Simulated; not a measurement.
# Ru4B4, PBEsol: a self-consistent calculation at fixed positions

Program: an electronic-structure code (development build), plane waves with its own PAW datasets. The cell is a known structure type with other elements put in, at an estimated volume. It was generated, and needn't be a real material.

## Input

Lengths are in Å, energies in eV and positions fractional. Keys for the starting density, mixing and convergence are left out.

```yaml
crystal:
  lattice:
    - [4.06993625, 0.0, 0.0]
    - [0.0, 4.06993625, 0.0]
    - [0.0, 0.0, 4.06993625]
  atoms:
    - { symbol: Ru, position: [0.138, 0.138, 0.138] }
    - { symbol: Ru, position: [0.362, 0.862, 0.638] }
    - { symbol: Ru, position: [0.638, 0.362, 0.862] }
    - { symbol: Ru, position: [0.862, 0.638, 0.362] }
    - { symbol: B, position: [0.846, 0.846, 0.846] }
    - { symbol: B, position: [0.654, 0.154, 0.346] }
    - { symbol: B, position: [0.346, 0.654, 0.154] }
    - { symbol: B, position: [0.154, 0.346, 0.654] }
kpoints:
  mp_grid: { grid: [5, 5, 5], shift: [0.5, 0.5, 0.5] }
magnetization:
  spin_polarized: false
scf:
  occupations: { method: cold, width: 0.1101 }
  lower_state_search: "off"
hamiltonian:
  pseudopotentials: { kind: paw }
  xc: pbesol
basis:
  ecutwfc: 420
```

## Result

- Free energy: -23874.2318 eV per cell, -2984.2790 eV per atom (its zero depends on the PAW datasets)
- Energy extrapolated to zero smearing: -23874.2315 eV per cell
- Valence electrons: 76
- k-points at the start of the run: 11
- Spin: not polarised

Electrons near each atom are the smooth valence density's integral over a sphere (radii in Å: Ru 1.40, B 1.15). The spheres may overlap, only waves up to 11 Å⁻¹ are summed, and the values aren't ionic charges.

| Atom | Electrons |
|---|---|
| Ru 1 | 16.49 |
| Ru 2 | 16.49 |
| Ru 3 | 16.49 |
| Ru 4 | 16.49 |
| B 5 | 3.43 |
| B 6 | 3.43 |
| B 7 | 3.43 |
| B 8 | 3.43 |

Long-wave Fourier components of the smooth valence density, as its integral over the cell times exp(-iG·r), in electrons:

| h k l | d, Å | Re | Im |
|---|---|---|---|
| 0 1 1 | 2.878 | 0.00 | -15.9 |
| 0 1 -1 | 2.878 | 0.00 | -15.9 |
| 1 0 1 | 2.878 | 0.00 | -15.9 |
| 1 0 -1 | 2.878 | 0.00 | 15.9 |
| 1 1 0 | 2.878 | 0.00 | -15.9 |
| 1 -1 0 | 2.878 | 0.00 | -15.9 |
| 1 1 1 | 2.350 | 8.63 | 11.1 |
| 1 1 -1 | 2.350 | 8.63 | -11.1 |
| 1 -1 1 | 2.350 | 8.63 | -11.1 |
| 1 -1 -1 | 2.350 | 8.63 | 11.1 |
| 0 0 2 | 2.035 | -4.55 | 0.00 |
| 0 2 0 | 2.035 | -4.55 | 0.00 |
| 2 0 0 | 2.035 | -4.55 | 0.00 |
| 0 1 2 | 1.820 | 0.00 | -11.6 |

This state isn't known to be the ground state.
